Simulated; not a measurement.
# K2TiO3, HSE06: a self-consistent calculation at fixed positions

Program: an electronic-structure code (development build), plane waves with its own PAW datasets. The cell is a known structure type with other elements put in, at an estimated volume. It was generated, and needn't be a real material.

## Input

Lengths are in Å, energies in eV and positions fractional. Keys for the starting density, mixing and convergence are left out.

```yaml
crystal:
  lattice:
    - [0.0, 0.0, 3.891891]
    - [0.0, -4.139231, 0.0]
    - [6.764294, 2.069615, -1.945946]
  atoms:
    - { symbol: K, position: [0.3539, 0.3539, 0.7078] }
    - { symbol: K, position: [0.6461, 0.6461, 0.2922] }
    - { symbol: Ti, position: [0.0, 0.0, 0.0], spin: 1.0 }
    - { symbol: O, position: [0.0, 0.5, 0.0] }
    - { symbol: O, position: [0.1519, 0.1519, 0.3038] }
    - { symbol: O, position: [0.8481, 0.8481, 0.6962] }
kpoints:
  mp_grid: { grid: [5, 5, 3], shift: [0, 0, 0] }
magnetization:
  spin_polarized: true
scf:
  occupations: { method: fermi_dirac, width: 0.0385 }
hamiltonian:
  pseudopotentials: { kind: paw }
  xc: hse06
basis:
  ecutwfc: 420
```

## Result

- Free energy: -7280.0292 eV per cell, -1213.3382 eV per atom (its zero depends on the PAW datasets)
- Energy extrapolated to zero smearing: -7280.0292 eV per cell
- Valence electrons: 48
- k-points at the start of the run: 38
- Spin: collinear
- Total spin moment of the cell: about 0.0 μB

Electrons near each atom are the smooth valence density's integral over a sphere (radii in Å: K 1.40, Ti 1.40, O 0.95). The spheres may overlap, only waves up to 11 Å⁻¹ are summed, and the values aren't ionic charges. The spin moments are the program's own, from other spheres that don't overlap.

| Atom | Electrons | Spin moment, μB |
|---|---|---|
| K 1 | 7.89 | 0.01 |
| K 2 | 7.89 | 0.01 |
| Ti 3 | 10.87 | 0.43 |
| O 4 | 5.65 | -0.03 |
| O 5 | 5.51 | -0.41 |
| O 6 | 5.51 | -0.41 |

Long-wave Fourier components of the smooth valence density, as the integral over the cell of the density times exp(-iG·r), in electrons:

| h k l | d, Å | Re | Im |
|---|---|---|---|
| 0 0 1 | 6.764 | 8.23 | 0.00 |
| 0 1 0 | 3.958 | 1.57 | 0.00 |
| 0 1 -1 | 3.958 | 1.57 | 0.00 |
| 1 0 0 | 3.740 | 12.1 | 0.00 |
| 1 0 -1 | 3.740 | 12.1 | 0.00 |
| 0 0 2 | 3.382 | -4.90 | 0.00 |
| 0 1 1 | 3.049 | 3.28 | 0.00 |
| 0 1 -2 | 3.049 | 3.28 | 0.00 |
| 1 0 -2 | 2.946 | 12.1 | 0.00 |
| 1 0 1 | 2.946 | 12.1 | 0.00 |
| 1 1 -1 | 2.835 | 20.8 | 0.00 |
| 1 -1 0 | 2.835 | 20.8 | 0.00 |
| 1 1 0 | 2.615 | -2.70 | 0.00 |
| 1 1 -2 | 2.615 | -2.70 | 0.00 |

This state isn't known to be the ground state. A hybrid can settle in a wrong state on a partly filled d or f shell, so these values are doubtful.
